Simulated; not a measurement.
# S2HoRbSe, r2SCAN: a self-consistent calculation at fixed positions

Program: an electronic-structure code (development build), plane waves with its own PAW datasets. The cell is a crystal's, with a point defect. It was generated, and needn't be a real material.

## Input

Lengths are in Å, energies in eV and positions fractional. Keys for the starting density, mixing and convergence are left out.

```yaml
crystal:
  lattice:
    - [2.175439, 3.808238, 0.005634]
    - [-2.163594, 3.801399, 0.007843]
    - [-2.171703, 1.279501, 8.227967]
  atoms:
    - { symbol: S, position: [0.226438, 0.560792, 0.70137] }
    - { symbol: S, position: [0.730125, 0.445172, 0.290088] }
    - { symbol: Ho, position: [0.478131, 0.033062, 0.499167] }
    - { symbol: Rb, position: [0.916357, 0.989293, 0.999572] }
    - { symbol: Se, position: [0.127842, 0.714255, 0.405332] }
kpoints:
  mp_grid: { grid: [5, 5, 3], shift: [0.5, 0.0, 0.0] }
magnetization:
  spin_polarized: false
scf:
  occupations: { method: fermi_dirac }
  lower_state_search: standard
hamiltonian:
  pseudopotentials: { kind: paw }
  xc: r2scan
basis:
  ecutwfc: 500
```

## Result

- Free energy: -21900.0249 eV per cell, -4380.0050 eV per atom (its zero depends on the PAW datasets)
- Energy extrapolated to zero smearing: -21899.8912 eV per cell
- Valence electrons: 58
- k-points at the start of the run: 38
- Spin: not polarised

Electrons near each atom are the smooth valence density's integral over a sphere (radii in Å: S 1.32, Ho 1.40, Rb 1.40, Se 1.40). The spheres may overlap, only waves up to 11 Å⁻¹ are summed, and the values aren't ionic charges.

| Atom | Electrons |
|---|---|
| S 1 | 5.29 |
| S 2 | 5.30 |
| Ho 3 | 19.09 |
| Rb 4 | 7.46 |
| Se 5 | 15.37 |

Long-wave Fourier components of the smooth valence density, as its integral over the cell times exp(-iG·r), in electrons:

| h k l | d, Å | Re | Im |
|---|---|---|---|
| 0 0 1 | 8.225 | -27.1 | -8.61 |
| 0 0 2 | 4.112 | 19.7 | 11.8 |
| 1 1 0 | 3.758 | -1.81 | 14.7 |
| 1 0 0 | 3.732 | -2.11 | -8.29 |
| 0 1 1 | 3.723 | -1.47 | -4.90 |
| 1 1 1 | 3.639 | 12.8 | -11.2 |
| 1 0 -1 | 3.608 | 10.7 | 15.7 |
| 0 1 0 | 3.598 | 10.7 | 9.06 |
| 1 1 -1 | 3.233 | 12.3 | -2.61 |
| 1 0 1 | 3.221 | 12.5 | 7.70 |
| 0 1 2 | 3.217 | 13.1 | -0.42 |
| 1 1 2 | 3.018 | -15.4 | 12.4 |
| 1 0 -2 | 2.997 | -11.6 | -9.40 |
| 0 1 -1 | 2.989 | -9.87 | -7.13 |

This state isn't known to be the ground state.
